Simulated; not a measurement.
# Ir4Lu4Si4, PBE: a self-consistent calculation at fixed positions

Program: an electronic-structure code (development build), plane waves with its own PAW datasets. The cell is disordered. It was generated, and needn't be a real material.

## Input

Lengths are in Å, energies in eV and positions fractional. Keys for the starting density, mixing and convergence are left out.

```yaml
crystal:
  lattice:
    - [5.219765, 1.111162, -0.023507]
    - [-3.709257, 5.946097, -0.450751]
    - [-0.528047, 0.262891, 5.816759]
  atoms:
    - { symbol: Ir, position: [0.902012, 0.11807, 0.817573] }
    - { symbol: Ir, position: [0.919475, 0.429062, 0.309396] }
    - { symbol: Ir, position: [0.261857, 0.238964, 0.130439] }
    - { symbol: Ir, position: [0.321915, 0.004064, 0.847307] }
    - { symbol: Lu, position: [0.444218, 0.45893, 0.522198] }
    - { symbol: Lu, position: [0.966273, 0.814472, 0.167494] }
    - { symbol: Lu, position: [0.121078, 0.531654, 0.884823] }
    - { symbol: Lu, position: [0.597256, 0.031058, 0.273818] }
    - { symbol: Si, position: [0.92542, 0.798307, 0.652467] }
    - { symbol: Si, position: [0.614279, 0.467804, 0.949435] }
    - { symbol: Si, position: [0.084743, 0.091883, 0.478548] }
    - { symbol: Si, position: [0.328205, 0.783089, 0.565111] }
kpoints:
  mp_grid: { grid: [4, 3, 3], shift: [0.0, 0.5, 0.0] }
magnetization:
  spin_polarized: false
scf:
  occupations: { method: fermi_dirac }
  lower_state_search: "off"
hamiltonian:
  pseudopotentials: { kind: paw }
  xc: pbe
basis:
  ecutwfc: 420
```

## Result

- Free energy: -109214.9377 eV per cell, -9101.2448 eV per atom (its zero depends on the PAW datasets)
- Energy extrapolated to zero smearing: -109214.8226 eV per cell
- Valence electrons: 184
- k-points at the start of the run: 19
- Spin: not polarised

Electrons near each atom are the smooth valence density's integral over a sphere (radii in Å: Ir 1.40, Lu 1.40, Si 1.40). The spheres may overlap, only waves up to 11 Å⁻¹ are summed, and the values aren't ionic charges.

| Atom | Electrons |
|---|---|
| Ir 1 | 16.21 |
| Ir 2 | 16.01 |
| Ir 3 | 16.55 |
| Ir 4 | 16.44 |
| Lu 5 | 23.25 |
| Lu 6 | 23.33 |
| Lu 7 | 23.33 |
| Lu 8 | 23.23 |
| Si 9 | 4.04 |
| Si 10 | 3.70 |
| Si 11 | 4.28 |
| Si 12 | 4.00 |

Long-wave Fourier components of the smooth valence density, as its integral over the cell times exp(-iG·r), in electrons:

| h k l | d, Å | Re | Im |
|---|---|---|---|
| 0 1 0 | 6.604 | 1.71 | -13.3 |
| 0 0 1 | 5.826 | 17.0 | -18.4 |
| 1 0 0 | 5.002 | 16.6 | -17.7 |
| 1 -1 0 | 4.860 | -3.65 | -0.31 |
| 0 1 -1 | 4.384 | 16.0 | 18.3 |
| 0 1 1 | 4.354 | 18.5 | -8.34 |
| 1 0 -1 | 3.957 | 11.0 | -15.6 |
| 1 -1 -1 | 3.874 | 3.25 | -7.53 |
| 1 0 1 | 3.652 | 56.1 | -11.7 |
| 1 -1 1 | 3.604 | -27.5 | -5.64 |
| 1 1 0 | 3.462 | -13.4 | 35.3 |
| 1 -2 0 | 3.323 | -25.5 | -6.76 |
| 0 2 0 | 3.302 | 44.2 | 4.48 |
| 1 1 -1 | 3.057 | -38.6 | -17.9 |

This state isn't known to be the ground state.
